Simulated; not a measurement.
# Ca2Au4O7, r2SCAN: a self-consistent calculation at fixed positions

Program: an electronic-structure code (development build), plane waves with its own PAW datasets. The cell is a crystal's, with a point defect. It was generated, and needn't be a real material.

## Input

Lengths are in Å, energies in eV and positions fractional. Keys for the starting density, mixing and convergence are left out.

```yaml
crystal:
  lattice:
    - [0.047858, 5.949782, 0.010214]
    - [5.8762, 0.047858, 0.022823]
    - [2.942886, 2.990253, -5.020661]
  atoms:
    - { symbol: Ca, position: [0.381856, 0.116899, 0.745029] }
    - { symbol: Ca, position: [0.631284, 0.870072, 0.256208] }
    - { symbol: Au, position: [0.504739, 0.503851, 0.001118] }
    - { symbol: Au, position: [0.000677, 0.499986, 0.496814] }
    - { symbol: Au, position: [0.997412, 0.501621, 0.003089] }
    - { symbol: Au, position: [0.999862, 0.016608, 0.492076] }
    - { symbol: O, position: [0.376847, 0.481061, 0.339989] }
    - { symbol: O, position: [0.980356, 0.292572, 0.841583] }
    - { symbol: O, position: [0.765135, 0.159243, 0.36091] }
    - { symbol: O, position: [0.672027, 0.869148, 0.851961] }
    - { symbol: O, position: [0.63061, 0.525986, 0.640982] }
    - { symbol: O, position: [0.018221, 0.714207, 0.155671] }
    - { symbol: O, position: [0.223468, 0.833369, 0.649427] }
kpoints:
  mp_grid: { grid: [4, 4, 4], shift: [0.5, 0.0, 0.0] }
magnetization:
  spin_polarized: true
scf:
  occupations: { method: methfessel_paxton, width: 0.2506 }
hamiltonian:
  pseudopotentials: { kind: paw }
  xc: r2scan
total_charge: -2
basis:
  ecutwfc: 500
```

## Result

- Free energy: -60247.6662 eV per cell, -4634.4359 eV per atom (its zero depends on the PAW datasets)
- Energy extrapolated to zero smearing: -60247.6632 eV per cell
- Valence electrons: 140
- k-points at the start of the run: 32
- Spin: collinear
- Total spin moment of the cell: about 0.7 μB

Electrons near each atom are the smooth valence density's integral over a sphere (radii in Å: Ca 1.40, Au 1.40, O 0.95). The spheres may overlap, only waves up to 11 Å⁻¹ are summed, and the values aren't ionic charges. The spin moments are the program's own, from other spheres that don't overlap.

| Atom | Electrons | Spin moment, μB |
|---|---|---|
| Ca 1 | 8.56 | 0.00 |
| Ca 2 | 8.56 | 0.00 |
| Au 3 | 18.42 | 0.00 |
| Au 4 | 18.50 | 0.08 |
| Au 5 | 18.43 | 0.19 |
| Au 6 | 18.34 | 0.01 |
| O 7 | 5.79 | 0.02 |
| O 8 | 5.78 | 0.06 |
| O 9 | 5.78 | 0.06 |
| O 10 | 5.81 | -0.01 |
| O 11 | 5.75 | 0.02 |
| O 12 | 5.82 | 0.06 |
| O 13 | 5.74 | 0.06 |

Long-wave Fourier components of the smooth valence density, as its integral over the cell times exp(-iG·r), in electrons:

| h k l | d, Å | Re | Im |
|---|---|---|---|
| 1 0 0 | 5.130 | 22.5 | 6.22 |
| 1 0 1 | 5.115 | -15.0 | -0.17 |
| 0 1 0 | 5.092 | -24.4 | 3.72 |
| 0 1 1 | 5.059 | -20.6 | 8.07 |
| 0 0 1 | 5.037 | -4.34 | 2.71 |
| 1 1 1 | 4.215 | 4.98 | -2.91 |
| 1 -1 0 | 4.147 | -1.84 | 5.84 |
| 1 1 0 | 3.245 | -3.58 | -0.44 |
| 1 1 2 | 3.220 | 6.61 | -6.21 |
| 1 -1 1 | 3.206 | 9.48 | 0.28 |
| 1 -1 -1 | 3.197 | -10.8 | 1.66 |
| 2 0 1 | 2.975 | 7.55 | -4.06 |
| 0 2 1 | 2.938 | -6.91 | 4.10 |
| 1 0 -1 | 2.929 | -21.6 | 4.64 |

This state isn't known to be the ground state.
